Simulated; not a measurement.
# EuPd3B, PBE0: a self-consistent calculation at fixed positions

Program: an electronic-structure code (development build), plane waves with its own PAW datasets. The cell matches entry 1511115 of the Crystallography Open Database, at 0.998 times its volume per atom.

## Input

Lengths are in Å, energies in eV and positions fractional. Keys for the starting density, mixing and convergence are left out.

```yaml
crystal:
  lattice:
    - [4.193439, 0.0, 0.0]
    - [0.0, 4.193439, 0.0]
    - [0.0, 0.0, 4.193439]
  atoms:
    - { symbol: Eu, position: [0.0, 0.0, 0.0] }
    - { symbol: Pd, position: [0.0, 0.5, 0.5] }
    - { symbol: Pd, position: [0.5, 0.0, 0.5] }
    - { symbol: Pd, position: [0.5, 0.5, 0.0] }
    - { symbol: B, position: [0.5, 0.5, 0.5] }
kpoints:
  mp_grid: { grid: [3, 3, 3], shift: [0, 0, 0] }
magnetization:
  spin_polarized: false
scf:
  occupations: { method: fermi_dirac, width: 0.1071 }
hamiltonian:
  pseudopotentials: { kind: paw }
  xc: pbe0
basis:
  ecutwfc: 420
```

## Result

The hybrid ran on the mesh above. Its free energy and density were then corrected to a 4×4×4 mesh, by adding the change that a PBE run showed between the two meshes.

- Free energy: -29842.0906 eV per cell, -5968.4181 eV per atom (its zero depends on the PAW datasets)
- Valence electrons: 74
- Spin: not polarised

Electrons near each atom are the smooth valence density's integral over a sphere (radii in Å: Eu 1.40, Pd 1.40, B 1.15). The spheres may overlap, only waves up to 11 Å⁻¹ are summed, and the values aren't ionic charges.

| Atom | Electrons |
|---|---|
| Eu 1 | 14.67 |
| Pd 2 | 17.68 |
| Pd 3 | 17.68 |
| Pd 4 | 17.68 |
| B 5 | 3.33 |

Long-wave Fourier components of the smooth valence density, as its integral over the cell times exp(-iG·r), in electrons:

| h k l | d, Å | Re | Im |
|---|---|---|---|
| 0 0 1 | 4.193 | -4.18 | 0.00 |
| 0 1 0 | 4.193 | -4.18 | 0.00 |
| 1 0 0 | 4.193 | -4.18 | 0.00 |
| 0 1 1 | 2.965 | -0.89 | 0.00 |
| 0 1 -1 | 2.965 | -0.89 | 0.00 |
| 1 0 1 | 2.965 | -0.89 | 0.00 |
| 1 0 -1 | 2.965 | -0.89 | 0.00 |
| 1 1 0 | 2.965 | -0.89 | 0.00 |
| 1 -1 0 | 2.965 | -0.89 | 0.00 |
| 1 1 1 | 2.421 | 35.2 | 0.00 |
| 1 1 -1 | 2.421 | 35.2 | 0.00 |
| 1 -1 1 | 2.421 | 35.2 | 0.00 |
| 1 -1 -1 | 2.421 | 35.2 | 0.00 |
| 0 0 2 | 2.097 | 30.5 | 0.00 |

This state isn't known to be the ground state.
